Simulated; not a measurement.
# Al4P4H16, PBEsol: a self-consistent calculation at fixed positions

Program: an electronic-structure code (development build), plane waves with its own PAW datasets. The cell is disordered. It was generated, and needn't be a real material.

## Input

Lengths are in Å, energies in eV and positions fractional. Keys for the starting density, mixing and convergence are left out.

```yaml
crystal:
  lattice:
    - [7.885707, 0.498732, 1.569858]
    - [-0.435168, 6.784867, -0.110452]
    - [0.294895, 0.470022, 6.758383]
  atoms:
    - { symbol: Al, position: [0.12118, 0.948202, 0.702259] }
    - { symbol: Al, position: [0.087559, 0.389364, 0.495171] }
    - { symbol: Al, position: [0.120521, 0.56706, 0.026841] }
    - { symbol: Al, position: [0.420563, 0.596076, 0.622881] }
    - { symbol: P, position: [0.498471, 0.032922, 0.400038] }
    - { symbol: P, position: [0.693273, 0.968891, 0.748436] }
    - { symbol: P, position: [0.864298, 0.192896, 0.182494] }
    - { symbol: P, position: [0.781287, 0.616224, 0.346778] }
    - { symbol: H, position: [0.891204, 0.221294, 0.813932] }
    - { symbol: H, position: [0.543881, 0.673636, 0.938221] }
    - { symbol: H, position: [0.379421, 0.883177, 0.894332] }
    - { symbol: H, position: [0.441155, 0.429426, 0.087425] }
    - { symbol: H, position: [0.224154, 0.882678, 0.181227] }
    - { symbol: H, position: [0.192577, 0.195419, 0.082523] }
    - { symbol: H, position: [0.530919, 0.390349, 0.306999] }
    - { symbol: H, position: [0.235758, 0.273718, 0.809125] }
    - { symbol: H, position: [0.834447, 0.455941, 0.926861] }
    - { symbol: H, position: [0.395354, 0.061118, 0.083676] }
    - { symbol: H, position: [0.682579, 0.508953, 0.772557] }
    - { symbol: H, position: [0.868848, 0.871136, 0.017695] }
    - { symbol: H, position: [0.918115, 0.646248, 0.731359] }
    - { symbol: H, position: [0.374579, 0.682293, 0.168446] }
    - { symbol: H, position: [0.90395, 0.926825, 0.423128] }
    - { symbol: H, position: [0.078066, 0.758753, 0.395134] }
kpoints:
  mp_grid: { grid: [3, 3, 3], shift: [0.5, 0.0, 0.5] }
magnetization:
  spin_polarized: false
scf:
  occupations: { method: fermi_dirac }
  lower_state_search: "off"
hamiltonian:
  pseudopotentials: { kind: paw }
  xc: pbesol
basis:
  ecutwfc: 420
```

## Result

- Free energy: -5276.5222 eV per cell, -219.8551 eV per atom (its zero depends on the PAW datasets)
- Energy extrapolated to zero smearing: -5276.3760 eV per cell
- Valence electrons: 48
- k-points at the start of the run: 14
- Spin: not polarised

Electrons near each atom are the smooth valence density's integral over a sphere (radii in Å: Al 1.40, P 1.39, H 0.66). The spheres may overlap, only waves up to 11 Å⁻¹ are summed, and the values aren't ionic charges.

| Atom | Electrons |
|---|---|
| Al 1 | 1.48 |
| Al 2 | 1.49 |
| Al 3 | 1.51 |
| Al 4 | 1.49 |
| P 5 | 3.74 |
| P 6 | 3.69 |
| P 7 | 3.74 |
| P 8 | 3.78 |
| H 9 | 0.46 |
| H 10 | 0.42 |
| H 11 | 0.44 |
| H 12 | 0.42 |
| H 13 | 0.42 |
| H 14 | 0.43 |
| H 15 | 0.44 |
| H 16 | 0.48 |
| H 17 | 0.43 |
| H 18 | 0.42 |
| H 19 | 0.43 |
| H 20 | 0.44 |
| H 21 | 0.45 |
| H 22 | 0.43 |
| H 23 | 0.44 |
| H 24 | 0.46 |

Long-wave Fourier components of the smooth valence density, as its integral over the cell times exp(-iG·r), in electrons:

| h k l | d, Å | Re | Im |
|---|---|---|---|
| 1 0 0 | 7.817 | 0.76 | 4.95 |
| 0 1 0 | 6.790 | 2.49 | 1.60 |
| 0 0 1 | 6.572 | -0.71 | -2.45 |
| 1 0 1 | 5.763 | 2.51 | -1.98 |
| 1 -1 0 | 5.169 | -2.19 | 2.06 |
| 1 1 0 | 5.085 | -2.62 | -0.90 |
| 0 1 1 | 4.852 | -2.62 | -0.43 |
| 0 1 -1 | 4.603 | 1.17 | -3.00 |
| 1 0 -1 | 4.521 | 1.01 | -1.15 |
| 1 1 1 | 4.469 | 1.91 | -2.56 |
| 1 -1 1 | 4.322 | -3.03 | 4.08 |
| 2 0 0 | 3.909 | -0.75 | 3.37 |
| 1 -1 -1 | 3.846 | 3.09 | 0.83 |
| 2 0 1 | 3.785 | 1.61 | 0.61 |

This state isn't known to be the ground state.
